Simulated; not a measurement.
# CdInO2, PBE: a self-consistent calculation at fixed positions

Program: an electronic-structure code (development build), plane waves with its own PAW datasets. The cell is a known structure type with other elements put in, at an estimated volume. It was generated, and needn't be a real material.

## Input

Lengths are in Å, energies in eV and positions fractional. Keys for the starting density, mixing and convergence are left out.

```yaml
crystal:
  lattice:
    - [2.949353, 1.716023, 0.0]
    - [2.949353, -1.716023, 0.0]
    - [0.128463, 0.0, -5.840624]
  atoms:
    - { symbol: Cd, position: [0.0, 0.0, 0.0] }
    - { symbol: In, position: [0.5, 0.5, 0.5] }
    - { symbol: O, position: [0.3343, 0.3343, 0.2067] }
    - { symbol: O, position: [0.6657, 0.6657, 0.7933] }
kpoints:
  mp_grid: { grid: [6, 6, 3], shift: [0.0, 0.0, 0.5] }
magnetization:
  spin_polarized: false
scf:
  occupations: { method: fermi_dirac, width: 0.0724 }
  lower_state_search: "off"
hamiltonian:
  pseudopotentials: { kind: paw }
  xc: pbe
basis:
  ecutwfc: 420
```

## Result

- Free energy: -14985.1346 eV per cell, -3746.2836 eV per atom (its zero depends on the PAW datasets)
- Energy extrapolated to zero smearing: -14985.1168 eV per cell
- Valence electrons: 45
- k-points at the start of the run: 34
- Spin: not polarised

Electrons near each atom are the smooth valence density's integral over a sphere (radii in Å: Cd 1.40, In 1.40, O 0.95). The spheres may overlap, only waves up to 11 Å⁻¹ are summed, and the values aren't ionic charges.

| Atom | Electrons |
|---|---|
| Cd 1 | 18.74 |
| In 2 | 11.65 |
| O 3 | 5.63 |
| O 4 | 5.63 |

Long-wave Fourier components of the smooth valence density, as its integral over the cell times exp(-iG·r), in electrons:

| h k l | d, Å | Re | Im |
|---|---|---|---|
| 0 0 1 | 5.841 | 9.86 | 0.00 |
| 0 1 0 | 2.966 | 1.45 | 0.00 |
| 1 0 0 | 2.966 | 1.45 | 0.00 |
| 1 1 0 | 2.949 | 16.4 | 0.00 |
| 0 0 2 | 2.920 | 13.0 | 0.00 |
| 0 1 1 | 2.657 | 11.1 | 0.00 |
| 1 0 1 | 2.657 | 11.1 | 0.00 |
| 1 1 1 | 2.656 | 11.5 | 0.00 |
| 1 0 -1 | 2.633 | 24.6 | 0.00 |
| 0 1 -1 | 2.633 | 24.6 | 0.00 |
| 1 1 -1 | 2.609 | -2.31 | 0.00 |
| 1 1 2 | 2.098 | 20.6 | 0.00 |
| 1 0 2 | 2.093 | 4.70 | 0.00 |
| 0 1 2 | 2.093 | 4.70 | 0.00 |

This state isn't known to be the ground state.
